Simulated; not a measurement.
# Ta5As4, a composed functional: a self-consistent calculation at fixed positions

Program: an electronic-structure code (development build), plane waves with its own PAW datasets. The cell is strained, with displaced atoms. It was generated, and needn't be a real material.

## Input

Lengths are in Å, energies in eV and positions fractional. Keys for the starting density, mixing and convergence are left out.

```yaml
crystal:
  lattice:
    - [-0.055163, 0.028524, 3.440771]
    - [4.881216, -5.035247, 1.600851]
    - [4.970262, 5.069131, -1.758436]
  atoms:
    - { symbol: Ta, position: [0.998442, 0.007785, 0.004851] }
    - { symbol: As, position: [0.281004, 0.768823, 0.338448] }
    - { symbol: As, position: [0.05953, 0.671211, 0.756235] }
    - { symbol: As, position: [0.737746, 0.23303, 0.676543] }
    - { symbol: As, position: [0.953122, 0.340249, 0.237414] }
    - { symbol: Ta, position: [0.381024, 0.932522, 0.660539] }
    - { symbol: Ta, position: [0.341255, 0.318758, 0.937491] }
    - { symbol: Ta, position: [0.649445, 0.045756, 0.313049] }
    - { symbol: Ta, position: [0.658063, 0.680608, 0.07036] }
kpoints:
  mp_grid: { grid: [6, 3, 3], shift: [0.5, 0.5, 0.5] }
magnetization:
  spin_polarized: false
scf:
  occupations: { method: gaussian, width: 0.0413 }
  lower_state_search: "off"
hamiltonian:
  pseudopotentials: { kind: paw }
  xc: { exchange: slater, correlation: lda }
basis:
  ecutwfc: 420
```

## Result

- Free energy: -67511.7144 eV per cell, -7501.3016 eV per atom (its zero depends on the PAW datasets)
- Energy extrapolated to zero smearing: -67511.7128 eV per cell
- Valence electrons: 125
- k-points at the start of the run: 27
- Spin: not polarised

Electrons near each atom are the smooth valence density's integral over a sphere (radii in Å: Ta 1.40, As 1.40). The spheres may overlap, only waves up to 11 Å⁻¹ are summed, and the values aren't ionic charges.

| Atom | Electrons |
|---|---|
| Ta 1 | 11.43 |
| As 2 | 14.48 |
| As 3 | 14.24 |
| As 4 | 14.32 |
| As 5 | 14.23 |
| Ta 6 | 11.31 |
| Ta 7 | 11.33 |
| Ta 8 | 11.35 |
| Ta 9 | 11.26 |

Long-wave Fourier components of the smooth valence density, as its integral over the cell times exp(-iG·r), in electrons:

| h k l | d, Å | Re | Im |
|---|---|---|---|
| 0 0 1 | 7.087 | 9.85 | -1.07 |
| 0 1 0 | 7.036 | 12.1 | 1.35 |
| 0 1 -1 | 5.066 | -9.76 | -2.71 |
| 0 1 1 | 4.924 | -6.80 | -3.76 |
| 0 0 2 | 3.543 | -24.1 | -2.32 |
| 0 2 0 | 3.518 | -22.8 | 1.87 |
| 1 0 -1 | 3.280 | 4.00 | 0.99 |
| 1 0 0 | 3.273 | 6.87 | 0.35 |
| 1 1 -1 | 3.240 | 10.6 | -0.91 |
| 1 1 0 | 3.215 | 10.6 | -1.17 |
| 0 1 -2 | 3.202 | 11.1 | 0.99 |
| 0 2 -1 | 3.188 | -6.62 | 1.54 |
| 0 1 2 | 3.129 | -1.43 | 0.01 |
| 0 2 1 | 3.116 | 13.3 | -5.24 |

This state isn't known to be the ground state.
